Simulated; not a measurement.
# Hg2I4, r2SCAN: a self-consistent calculation at fixed positions

Program: an electronic-structure code (development build), plane waves with its own PAW datasets. The cell matches entry 9015723 of the Crystallography Open Database, at 1.034 times its volume per atom.

## Input

Lengths are in Å, energies in eV and positions fractional. Keys for the starting density, mixing and convergence are left out.

```yaml
crystal:
  lattice:
    - [4.40891699, 0.0, 0.0]
    - [0.0, 4.40891699, 0.0]
    - [0.0, 0.0, 12.47541489]
  atoms:
    - { symbol: Hg, position: [0.25, 0.75, 0.25] }
    - { symbol: Hg, position: [0.75, 0.25, 0.75] }
    - { symbol: I, position: [0.25, 0.25, 0.3909] }
    - { symbol: I, position: [0.25, 0.25, 0.8909] }
    - { symbol: I, position: [0.75, 0.75, 0.6091] }
    - { symbol: I, position: [0.75, 0.75, 0.1091] }
kpoints:
  mp_grid: { grid: [4, 4, 2], shift: [0.5, 0.5, 0.5] }
magnetization:
  spin_polarized: false
scf:
  occupations: { method: methfessel_paxton, width: 0.0409 }
  lower_state_search: "off"
hamiltonian:
  pseudopotentials: { kind: paw }
  xc: r2scan
basis:
  ecutwfc: 500
```

## Result

- Free energy: -57769.9138 eV per cell, -9628.3190 eV per atom (its zero depends on the PAW datasets)
- Energy extrapolated to zero smearing: -57769.9138 eV per cell
- Valence electrons: 108
- k-points at the start of the run: 3
- Spin: not polarised

Electrons near each atom are the smooth valence density's integral over a sphere (radii in Å: Hg 1.40, I 1.40). The spheres may overlap, only waves up to 11 Å⁻¹ are summed, and the values aren't ionic charges.

| Atom | Electrons |
|---|---|
| Hg 1 | 18.54 |
| Hg 2 | 18.54 |
| I 3 | 15.07 |
| I 4 | 15.07 |
| I 5 | 15.07 |
| I 6 | 15.07 |

Long-wave Fourier components of the smooth valence density, as its integral over the cell times exp(-iG·r), in electrons:

| h k l | d, Å | Re | Im |
|---|---|---|---|
| 0 0 2 | 6.238 | -23.5 | 0.00 |
| 0 1 1 | 4.157 | 30.5 | 0.00 |
| 0 1 -1 | 4.157 | -30.5 | 0.00 |
| 1 0 1 | 4.157 | -30.5 | 0.00 |
| 1 0 -1 | 4.157 | 30.5 | 0.00 |
| 0 1 2 | 3.600 | 45.5 | 0.00 |
| 0 1 -2 | 3.600 | -45.5 | 0.00 |
| 1 0 2 | 3.600 | 45.5 | 0.00 |
| 1 0 -2 | 3.600 | -45.5 | 0.00 |
| 0 0 4 | 3.119 | -12.8 | 0.00 |
| 1 1 0 | 3.118 | -15.8 | 0.00 |
| 1 -1 0 | 3.118 | 15.8 | 0.00 |
| 0 1 3 | 3.025 | -25.3 | 0.00 |
| 0 1 -3 | 3.025 | 25.3 | 0.00 |

This state isn't known to be the ground state.
